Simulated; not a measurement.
# I8Pr2Ni2, PBE: a self-consistent calculation at fixed positions

Program: an electronic-structure code (development build), plane waves with its own PAW datasets. The cell is a known structure type with other elements put in, then strained and with its atoms displaced. It was generated, and needn't be a real material.

## Input

Lengths are in Å, energies in eV and positions fractional. Keys for the starting density, mixing and convergence are left out.

```yaml
crystal:
  lattice:
    - [-1.571114, -0.034372, 8.044506]
    - [6.969547, 0.053722, -0.011465]
    - [2.75295, 6.929472, 3.996801]
  atoms:
    - { symbol: I, position: [0.267225, 0.494625, 0.875215] }
    - { symbol: I, position: [0.8702, 0.122373, 0.883525] }
    - { symbol: I, position: [0.714734, 0.495746, 0.146227] }
    - { symbol: I, position: [0.12503, 0.850066, 0.130633] }
    - { symbol: I, position: [0.795268, 0.712891, 0.653516] }
    - { symbol: I, position: [0.556092, 0.159191, 0.632798] }
    - { symbol: I, position: [0.207295, 0.294986, 0.362379] }
    - { symbol: I, position: [0.445611, 0.861939, 0.352744] }
    - { symbol: Pr, position: [0.486534, 0.760229, 0.004545] }
    - { symbol: Pr, position: [0.499119, 0.241131, 0.004552] }
    - { symbol: Ni, position: [0.122956, 0.894306, 0.732538] }
    - { symbol: Ni, position: [0.877269, 0.133096, 0.26732] }
kpoints:
  mp_grid: { grid: [3, 3, 3], shift: [0.5, 0.5, 0.0] }
magnetization:
  spin_polarized: false
scf:
  occupations: { method: fermi_dirac }
  lower_state_search: "off"
hamiltonian:
  pseudopotentials: { kind: paw }
  xc: pbe
basis:
  ecutwfc: 420
```

## Result

- Free energy: -85656.2052 eV per cell, -7138.0171 eV per atom (its zero depends on the PAW datasets)
- Energy extrapolated to zero smearing: -85655.5212 eV per cell
- Valence electrons: 198
- k-points at the start of the run: 14
- Spin: not polarised

Electrons near each atom are the smooth valence density's integral over a sphere (radii in Å: I 1.40, Pr 1.40, Ni 1.38). The spheres may overlap, only waves up to 11 Å⁻¹ are summed, and the values aren't ionic charges.

| Atom | Electrons |
|---|---|
| I 1 | 15.13 |
| I 2 | 15.11 |
| I 3 | 15.13 |
| I 4 | 15.13 |
| I 5 | 15.10 |
| I 6 | 15.10 |
| I 7 | 15.10 |
| I 8 | 15.12 |
| Pr 9 | 10.47 |
| Pr 10 | 10.45 |
| Ni 11 | 16.86 |
| Ni 12 | 16.84 |

Long-wave Fourier components of the smooth valence density, as its integral over the cell times exp(-iG·r), in electrons:

| h k l | d, Å | Re | Im |
|---|---|---|---|
| 1 0 0 | 6.970 | -1.36 | -0.86 |
| 1 0 1 | 6.936 | 0.45 | 1.50 |
| 0 0 1 | 6.919 | 21.5 | -2.88 |
| 0 1 1 | 6.165 | -24.7 | 5.29 |
| 0 1 0 | 6.096 | 25.2 | -2.28 |
| 1 -1 0 | 5.790 | 2.85 | -0.71 |
| 1 1 1 | 4.774 | 0.92 | 0.11 |
| 1 -1 -1 | 4.476 | -15.3 | -2.74 |
| 1 -1 1 | 4.406 | 14.5 | 8.35 |
| 2 0 1 | 4.021 | 8.54 | 0.04 |
| 1 0 -1 | 4.011 | 1.23 | -2.74 |
| 1 0 2 | 3.992 | -0.01 | -1.66 |
| 1 1 2 | 3.941 | -21.3 | 3.30 |
| 1 1 0 | 3.917 | 26.3 | 1.49 |

This state isn't known to be the ground state.
